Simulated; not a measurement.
# Ba3In2Br2O5, r2SCAN with spin-orbit coupling: a self-consistent calculation at fixed positions

Program: an electronic-structure code (development build), plane waves with its own PAW datasets. The cell is a known structure type with other elements put in, at an estimated volume. It was generated, and needn't be a real material.

## Input

Lengths are in Å, energies in eV and positions fractional. Keys for the starting density, mixing and convergence are left out.

```yaml
crystal:
  lattice:
    - [0.0, 4.261769, 0.0]
    - [4.261769, 0.0, 0.0]
    - [2.130884, 2.130884, -12.540621]
  atoms:
    - { symbol: Ba, position: [0.5, 0.5, 0.0] }
    - { symbol: Ba, position: [0.3386, 0.3386, 0.3228] }
    - { symbol: Ba, position: [0.6614, 0.6614, 0.6772] }
    - { symbol: In, position: [0.0822, 0.0822, 0.8356] }
    - { symbol: In, position: [0.9178, 0.9178, 0.1644] }
    - { symbol: Br, position: [0.2053, 0.2053, 0.5894] }
    - { symbol: Br, position: [0.7947, 0.7947, 0.4106] }
    - { symbol: O, position: [0.594, 0.094, 0.812] }
    - { symbol: O, position: [0.094, 0.594, 0.812] }
    - { symbol: O, position: [0.406, 0.906, 0.188] }
    - { symbol: O, position: [0.906, 0.406, 0.188] }
    - { symbol: O, position: [0.0, 0.0, 0.0] }
kpoints:
  mp_grid: { grid: [4, 4, 2], shift: [0.5, 0.5, 0.0] }
magnetization:
  noncollinear: true
  spin_orbit: true
scf:
  occupations: { method: fermi_dirac }
hamiltonian:
  pseudopotentials: { kind: paw_fr }
  xc: r2scan
basis:
  ecutwfc: 500
```

## Result

- Free energy: -37494.8025 eV per cell, -3124.5669 eV per atom (its zero depends on the PAW datasets)
- Energy extrapolated to zero smearing: -37494.8025 eV per cell
- Valence electrons: 100
- k-points at the start of the run: 12
- Spin: spinor wavefunctions, with every site's spin moment under 0.01 μB

Electrons near each atom are the smooth valence density's integral over a sphere (radii in Å: Ba 1.40, In 1.40, Br 1.40, O 0.95). The spheres may overlap, only waves up to 11 Å⁻¹ are summed, and the values aren't ionic charges.

| Atom | Electrons |
|---|---|
| Ba 1 | 7.30 |
| Ba 2 | 7.42 |
| Ba 3 | 7.42 |
| In 4 | 11.66 |
| In 5 | 11.66 |
| Br 6 | 6.22 |
| Br 7 | 6.22 |
| O 8 | 5.69 |
| O 9 | 5.69 |
| O 10 | 5.69 |
| O 11 | 5.69 |
| O 12 | 5.72 |

Long-wave Fourier components of the smooth valence density, as its integral over the cell times exp(-iG·r), in electrons:

| h k l | d, Å | Re | Im |
|---|---|---|---|
| 0 0 1 | 12.541 | 17.5 | 0.00 |
| 0 0 2 | 6.270 | -17.9 | 0.00 |
| 0 1 0 | 4.202 | 12.9 | 0.00 |
| 0 1 1 | 4.202 | 12.9 | 0.00 |
| 1 0 0 | 4.202 | 12.9 | 0.00 |
| 1 0 1 | 4.202 | 12.9 | 0.00 |
| 0 0 3 | 4.180 | -15.9 | 0.00 |
| 0 1 2 | 3.797 | 4.40 | 0.00 |
| 0 1 -1 | 3.797 | 4.40 | 0.00 |
| 1 0 2 | 3.797 | 4.40 | 0.00 |
| 1 0 -1 | 3.797 | 4.40 | 0.00 |
| 0 1 3 | 3.248 | -8.78 | 0.00 |
| 1 0 3 | 3.248 | -8.78 | 0.00 |
| 0 1 -2 | 3.248 | -8.78 | 0.00 |

This state isn't known to be the ground state.
